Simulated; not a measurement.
# Th4Te4, r2SCAN: a self-consistent calculation at fixed positions

Program: an electronic-structure code (development build), plane waves with its own PAW datasets. The cell is disordered. It was generated, and needn't be a real material.

## Input

Lengths are in Å, energies in eV and positions fractional. Keys for the starting density, mixing and convergence are left out.

```yaml
crystal:
  lattice:
    - [6.922291, 0.057844, -0.065495]
    - [0.038772, 5.341053, 0.198524]
    - [-0.550336, -0.180631, 6.201603]
  atoms:
    - { symbol: Th, position: [0.679554, 0.543344, 0.482402] }
    - { symbol: Th, position: [0.402522, 0.047302, 0.610642] }
    - { symbol: Th, position: [0.966148, 0.941959, 0.80136] }
    - { symbol: Th, position: [0.610113, 0.048881, 0.134215] }
    - { symbol: Te, position: [0.223912, 0.403266, 0.921211] }
    - { symbol: Te, position: [0.118593, 0.481752, 0.503386] }
    - { symbol: Te, position: [0.235421, 0.778771, 0.199916] }
    - { symbol: Te, position: [0.879015, 0.484815, 0.069366] }
kpoints:
  mp_grid: { grid: [3, 4, 3], shift: [0.0, 0.5, 0.5] }
magnetization:
  spin_polarized: false
scf:
  occupations: { method: fermi_dirac }
  lower_state_search: "off"
hamiltonian:
  pseudopotentials: { kind: paw }
  xc: r2scan
basis:
  ecutwfc: 500
```

## Result

- Free energy: -80954.7918 eV per cell, -10119.3490 eV per atom (its zero depends on the PAW datasets)
- Energy extrapolated to zero smearing: -80954.6700 eV per cell
- Valence electrons: 112
- k-points at the start of the run: 18
- Spin: not polarised

Electrons near each atom are the smooth valence density's integral over a sphere (radii in Å: Th 1.40, Te 1.40). The spheres may overlap, only waves up to 11 Å⁻¹ are summed, and the values aren't ionic charges.

| Atom | Electrons |
|---|---|
| Th 1 | 8.66 |
| Th 2 | 8.70 |
| Th 3 | 8.66 |
| Th 4 | 8.65 |
| Te 5 | 14.49 |
| Te 6 | 14.42 |
| Te 7 | 14.49 |
| Te 8 | 14.42 |

Long-wave Fourier components of the smooth valence density, as its integral over the cell times exp(-iG·r), in electrons:

| h k l | d, Å | Re | Im |
|---|---|---|---|
| 1 0 0 | 6.889 | 14.5 | -16.8 |
| 0 0 1 | 6.198 | 8.18 | -5.63 |
| 0 1 0 | 5.344 | -19.3 | 2.88 |
| 1 0 -1 | 4.850 | 4.24 | -2.06 |
| 1 0 1 | 4.398 | 9.92 | 5.07 |
| 1 1 0 | 4.256 | -17.2 | 6.15 |
| 1 -1 0 | 4.190 | -22.8 | 0.50 |
| 0 1 1 | 4.065 | 11.8 | 0.96 |
| 0 1 -1 | 4.030 | -11.1 | -6.31 |
| 1 1 -1 | 3.599 | 8.87 | 11.0 |
| 1 -1 -1 | 3.584 | 3.78 | -20.0 |
| 2 0 0 | 3.444 | -15.2 | -7.35 |
| 1 1 1 | 3.424 | -5.59 | -5.64 |
| 1 -1 1 | 3.369 | -7.97 | 21.5 |

This state isn't known to be the ground state.
